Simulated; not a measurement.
# Sm2Cl4, PBE: a self-consistent calculation at fixed positions

Program: an electronic-structure code (development build), plane waves with its own PAW datasets. The cell is a known structure type with other elements put in, at an estimated volume. It was generated, and needn't be a real material.

## Input

Lengths are in Å, energies in eV and positions fractional. Keys for the starting density, mixing and convergence are left out.

```yaml
crystal:
  lattice:
    - [3.43617506, 3.43617506, 0.0]
    - [-3.43617506, 3.43617506, 0.0]
    - [0.0, 0.0, 6.87235012]
  atoms:
    - { symbol: Sm, position: [0.0, 0.0, 0.0], spin: 6.0 }
    - { symbol: Sm, position: [0.5, 0.5, 0.5], spin: 6.0 }
    - { symbol: Cl, position: [0.5, 0.0, 0.25] }
    - { symbol: Cl, position: [0.0, 0.5, 0.75] }
    - { symbol: Cl, position: [0.5, 0.0, 0.75] }
    - { symbol: Cl, position: [0.0, 0.5, 0.25] }
kpoints:
  mp_grid: { grid: [4, 4, 3], shift: [0.5, 0.5, 0.5] }
magnetization:
  spin_polarized: true
scf:
  occupations: { method: gaussian, width: 0.0693 }
hamiltonian:
  pseudopotentials: { kind: paw }
  xc: pbe
basis:
  ecutwfc: 420
```

## Result

- Free energy: -20821.0480 eV per cell, -3470.1747 eV per atom (its zero depends on the PAW datasets)
- Energy extrapolated to zero smearing: -20821.0439 eV per cell
- Valence electrons: 60
- k-points at the start of the run: 6
- Spin: collinear
- Total spin moment of the cell: about 12.0 μB

Electrons near each atom are the smooth valence density's integral over a sphere (radii in Å: Sm 1.40, Cl 1.28). The spheres may overlap, only waves up to 11 Å⁻¹ are summed, and the values aren't ionic charges. The spin moments are the program's own, from other spheres that don't overlap.

| Atom | Electrons | Spin moment, μB |
|---|---|---|
| Sm 1 | 13.75 | 5.84 |
| Sm 2 | 13.75 | 5.84 |
| Cl 3 | 6.27 | -0.01 |
| Cl 4 | 6.27 | -0.01 |
| Cl 5 | 6.27 | -0.01 |
| Cl 6 | 6.27 | -0.01 |

Long-wave Fourier components of the smooth valence density, as the integral over the cell of the density times exp(-iG·r), in electrons:

| h k l | d, Å | Re | Im |
|---|---|---|---|
| 0 1 1 | 3.968 | 21.9 | 0.00 |
| 0 1 -1 | 3.968 | 21.9 | 0.00 |
| 1 0 1 | 3.968 | 21.9 | 0.00 |
| 1 0 -1 | 3.968 | 21.9 | 0.00 |
| 1 -1 0 | 3.436 | 3.00 | 0.00 |
| 0 0 2 | 3.436 | 3.00 | 0.00 |
| 1 1 0 | 3.436 | 3.00 | 0.00 |
| 0 2 0 | 2.430 | 23.9 | 0.00 |
| 1 1 2 | 2.430 | 23.9 | 0.00 |
| 1 1 -2 | 2.430 | 23.9 | 0.00 |
| 1 -1 2 | 2.430 | 23.9 | 0.00 |
| 1 -1 -2 | 2.430 | 23.9 | 0.00 |
| 2 0 0 | 2.430 | 23.9 | 0.00 |
| 0 1 3 | 2.072 | 11.2 | 0.00 |

This state isn't known to be the ground state. An open f shell has many self-consistent states, and a run often ends in a higher one.
